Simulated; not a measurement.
# Fe2O6Pb2, PBEsol +U: a self-consistent calculation at fixed positions

Program: an electronic-structure code (development build), plane waves with its own PAW datasets. The cell is a known structure type with other elements put in, at an estimated volume. It was generated, and needn't be a real material.

## Input

Lengths are in Å, energies in eV and positions fractional. Keys for the starting density, mixing and convergence are left out.

```yaml
crystal:
  lattice:
    - [3.8904669, 0.0, 0.0]
    - [0.0, 3.8904669, 0.0]
    - [0.0, 0.0, 7.7809338]
  atoms:
    - { symbol: Fe, position: [0.0, 0.0, 0.0], spin: 4.0 }
    - { symbol: Fe, position: [0.0, 0.0, 0.5], spin: 4.0 }
    - { symbol: O, position: [0.5, 0.0, 0.0] }
    - { symbol: O, position: [0.5, 0.0, 0.5] }
    - { symbol: O, position: [0.0, 0.5, 0.0] }
    - { symbol: O, position: [0.0, 0.5, 0.5] }
    - { symbol: O, position: [0.0, 0.0, 0.25] }
    - { symbol: O, position: [0.0, 0.0, 0.75] }
    - { symbol: Pb, position: [0.5, 0.5, 0.25] }
    - { symbol: Pb, position: [0.5, 0.5, 0.75] }
kpoints:
  mp_grid: { grid: [5, 5, 3], shift: [0.5, 0.5, 0.0] }
magnetization:
  spin_polarized: true
scf:
  occupations: { method: fermi_dirac }
hamiltonian:
  pseudopotentials: { kind: paw }
  xc: pbesol
  hubbard:
    projectors: all-electron-ortho-atomic
    sites: [{ species: Fe, l: d, u_eff: 2.72 }]
basis:
  ecutwfc: 420
```

## Result

- Free energy: -35765.5008 eV per cell, -3576.5501 eV per atom (its zero depends on the PAW datasets)
- Energy extrapolated to zero smearing: -35765.4644 eV per cell
- Valence electrons: 96
- k-points at the start of the run: 12
- Spin: collinear
- Total spin moment of the cell: about 8.1 μB

Electrons near each atom are the smooth valence density's integral over a sphere (radii in Å: Fe 1.40, O 0.95, Pb 1.40). The spheres may overlap, only waves up to 11 Å⁻¹ are summed, and the values aren't ionic charges. The spin moments are the program's own, from other spheres that don't overlap.

| Atom | Electrons | Spin moment, μB |
|---|---|---|
| Fe 1 | 16.38 | 3.30 |
| Fe 2 | 16.38 | 3.30 |
| O 3 | 5.61 | 0.12 |
| O 4 | 5.61 | 0.12 |
| O 5 | 5.61 | 0.12 |
| O 6 | 5.61 | 0.12 |
| O 7 | 5.61 | 0.13 |
| O 8 | 5.61 | 0.13 |
| Pb 9 | 11.80 | 0.02 |
| Pb 10 | 11.80 | 0.02 |

Long-wave Fourier components of the smooth valence density, as its integral over the cell times exp(-iG·r), in electrons:

| h k l | d, Å | Re | Im |
|---|---|---|---|
| 0 0 2 | 3.890 | 16.7 | 0.00 |
| 0 1 0 | 3.890 | 16.8 | 0.00 |
| 1 0 0 | 3.890 | 16.8 | 0.00 |
| 0 1 2 | 2.751 | 26.3 | 0.00 |
| 0 1 -2 | 2.751 | 26.3 | 0.00 |
| 1 0 2 | 2.751 | 26.3 | 0.00 |
| 1 0 -2 | 2.751 | 26.3 | 0.00 |
| 1 1 0 | 2.751 | 26.3 | 0.00 |
| 1 -1 0 | 2.751 | 26.3 | 0.00 |
| 1 1 2 | 2.246 | -12.8 | 0.00 |
| 1 1 -2 | 2.246 | -12.8 | 0.00 |
| 1 -1 2 | 2.246 | -12.8 | 0.00 |
| 1 -1 -2 | 2.246 | -12.8 | 0.00 |
| 0 0 4 | 1.945 | 41.5 | 0.00 |

This state isn't known to be the ground state.
